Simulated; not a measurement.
# Ca4Tm4Pt4, PBE: a self-consistent calculation at fixed positions

Program: an electronic-structure code (development build), plane waves with its own PAW datasets. The cell is a known structure type with other elements put in, then strained and with its atoms displaced. It was generated, and needn't be a real material.

## Input

Lengths are in Å, energies in eV and positions fractional. Keys for the starting density, mixing and convergence are left out.

```yaml
crystal:
  lattice:
    - [7.207099, 0.003382, -0.273001]
    - [0.002085, 4.659432, -0.01176]
    - [-0.28862, -0.020167, 7.765127]
  atoms:
    - { symbol: Ca, position: [0.014311, 0.231895, 0.694981] }
    - { symbol: Ca, position: [0.499299, 0.749658, 0.18894] }
    - { symbol: Ca, position: [0.501614, 0.247153, 0.804049] }
    - { symbol: Ca, position: [0.981801, 0.769571, 0.306809] }
    - { symbol: Tm, position: [0.170721, 0.255356, 0.074235] }
    - { symbol: Tm, position: [0.339765, 0.729297, 0.577862] }
    - { symbol: Tm, position: [0.674361, 0.255912, 0.427944] }
    - { symbol: Tm, position: [0.825715, 0.740843, 0.909468] }
    - { symbol: Pt, position: [0.305758, 0.25443, 0.39841] }
    - { symbol: Pt, position: [0.198651, 0.739227, 0.901463] }
    - { symbol: Pt, position: [0.795929, 0.245091, 0.090116] }
    - { symbol: Pt, position: [0.725713, 0.726766, 0.597589] }
kpoints:
  mp_grid: { grid: [3, 4, 3], shift: [0.5, 0.5, 0.5] }
magnetization:
  spin_polarized: false
scf:
  occupations: { method: fermi_dirac }
  lower_state_search: "off"
hamiltonian:
  pseudopotentials: { kind: paw }
  xc: pbe
basis:
  ecutwfc: 420
```

## Result

- Free energy: -109011.8283 eV per cell, -9084.3190 eV per atom (its zero depends on the PAW datasets)
- Energy extrapolated to zero smearing: -109011.1000 eV per cell
- Valence electrons: 204
- k-points at the start of the run: 18
- Spin: not polarised

Electrons near each atom are the smooth valence density's integral over a sphere (radii in Å: Ca 1.40, Tm 1.40, Pt 1.40). The spheres may overlap, only waves up to 11 Å⁻¹ are summed, and the values aren't ionic charges.

| Atom | Electrons |
|---|---|
| Ca 1 | 8.60 |
| Ca 2 | 8.55 |
| Ca 3 | 8.57 |
| Ca 4 | 8.56 |
| Tm 5 | 21.24 |
| Tm 6 | 21.20 |
| Tm 7 | 21.26 |
| Tm 8 | 21.32 |
| Pt 9 | 17.21 |
| Pt 10 | 17.16 |
| Pt 11 | 17.12 |
| Pt 12 | 17.25 |

Long-wave Fourier components of the smooth valence density, as its integral over the cell times exp(-iG·r), in electrons:

| h k l | d, Å | Re | Im |
|---|---|---|---|
| 0 0 1 | 7.749 | -0.18 | 3.18 |
| 1 0 0 | 7.192 | 0.48 | 2.40 |
| 1 0 -1 | 5.480 | 38.0 | -3.97 |
| 1 0 1 | 5.085 | 34.8 | -0.28 |
| 0 1 0 | 4.659 | -6.15 | -0.37 |
| 0 1 -1 | 4.002 | 41.6 | 1.91 |
| 0 1 1 | 3.984 | -37.0 | -3.48 |
| 1 1 0 | 3.912 | 0.41 | 2.00 |
| 1 -1 0 | 3.909 | 4.66 | -0.59 |
| 0 0 2 | 3.874 | 37.1 | 1.50 |
| 2 0 0 | 3.596 | -53.8 | 5.03 |
| 1 1 -1 | 3.557 | -16.0 | -0.26 |
| 1 -1 -1 | 3.543 | 8.74 | 1.68 |
| 1 0 -2 | 3.523 | 5.21 | -0.12 |

This state isn't known to be the ground state.
